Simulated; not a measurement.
# As4Ge2S4, PBE0: a self-consistent calculation at fixed positions

Program: an electronic-structure code (development build), plane waves with its own PAW datasets. The cell is a known structure type with other elements put in, at an estimated volume. It was generated, and needn't be a real material.

## Input

Lengths are in Å, energies in eV and positions fractional. Keys for the starting density, mixing and convergence are left out.

```yaml
crystal:
  lattice:
    - [0.0, 3.78147, 0.0]
    - [5.133973, -1.890735, 0.0]
    - [-0.045045, 1.890735, -10.790074]
  atoms:
    - { symbol: As, position: [0.9548, 0.7341, 0.8245] }
    - { symbol: As, position: [0.0452, 0.2659, 0.1755] }
    - { symbol: As, position: [0.8119, 0.2259, 0.6021] }
    - { symbol: As, position: [0.1881, 0.7741, 0.3979] }
    - { symbol: Ge, position: [0.3942, 0.7728, 0.9844] }
    - { symbol: Ge, position: [0.6058, 0.2272, 0.0156] }
    - { symbol: S, position: [0.2114, 0.1852, 0.7624] }
    - { symbol: S, position: [0.7886, 0.8148, 0.2376] }
    - { symbol: S, position: [0.5937, 0.779, 0.5916] }
    - { symbol: S, position: [0.4063, 0.221, 0.4084] }
kpoints:
  mp_grid: { grid: [4, 2, 1], shift: [0, 0, 0] }
magnetization:
  spin_polarized: false
scf:
  occupations: { method: cold, width: 0.0414 }
hamiltonian:
  pseudopotentials: { kind: paw }
  xc: pbe0
basis:
  ecutwfc: 420
```

## Result

The hybrid ran on the mesh above. Its free energy and density were then corrected to a 5×4×2 mesh, by adding the change that a PBE run showed between the two meshes.

- Free energy: -31629.2400 eV per cell, -3162.9240 eV per atom (its zero depends on the PAW datasets)
- Valence electrons: 112
- k-points at the start of the run: 6
- Spin: not polarised

Electrons near each atom are the smooth valence density's integral over a sphere (radii in Å: As 1.40, Ge 1.40, S 1.32). The spheres may overlap, only waves up to 11 Å⁻¹ are summed, and the values aren't ionic charges.

| Atom | Electrons |
|---|---|
| As 1 | 13.92 |
| As 2 | 13.92 |
| As 3 | 13.76 |
| As 4 | 13.76 |
| Ge 5 | 12.84 |
| Ge 6 | 12.84 |
| S 7 | 5.23 |
| S 8 | 5.23 |
| S 9 | 5.24 |
| S 10 | 5.24 |

Long-wave Fourier components of the smooth valence density, as its integral over the cell times exp(-iG·r), in electrons:

| h k l | d, Å | Re | Im |
|---|---|---|---|
| 0 0 1 | 10.790 | 8.21 | 0.00 |
| 0 0 2 | 5.395 | 10.4 | 0.00 |
| 0 1 0 | 5.134 | 9.87 | 0.00 |
| 0 1 -1 | 4.643 | 4.83 | 0.00 |
| 0 1 1 | 4.628 | -8.42 | 0.00 |
| 0 1 -2 | 3.727 | 39.3 | 0.00 |
| 0 1 2 | 3.711 | -32.8 | 0.00 |
| 0 0 3 | 3.597 | 5.43 | 0.00 |
| 1 0 0 | 3.502 | 9.00 | 0.00 |
| 1 -1 1 | 3.502 | 8.99 | 0.00 |
| 1 0 1 | 3.501 | -20.7 | 0.00 |
| 1 -1 0 | 3.501 | -20.8 | 0.00 |
| 1 -1 2 | 3.184 | 2.73 | 0.00 |
| 1 0 -1 | 3.184 | 2.72 | 0.00 |

This state isn't known to be the ground state.
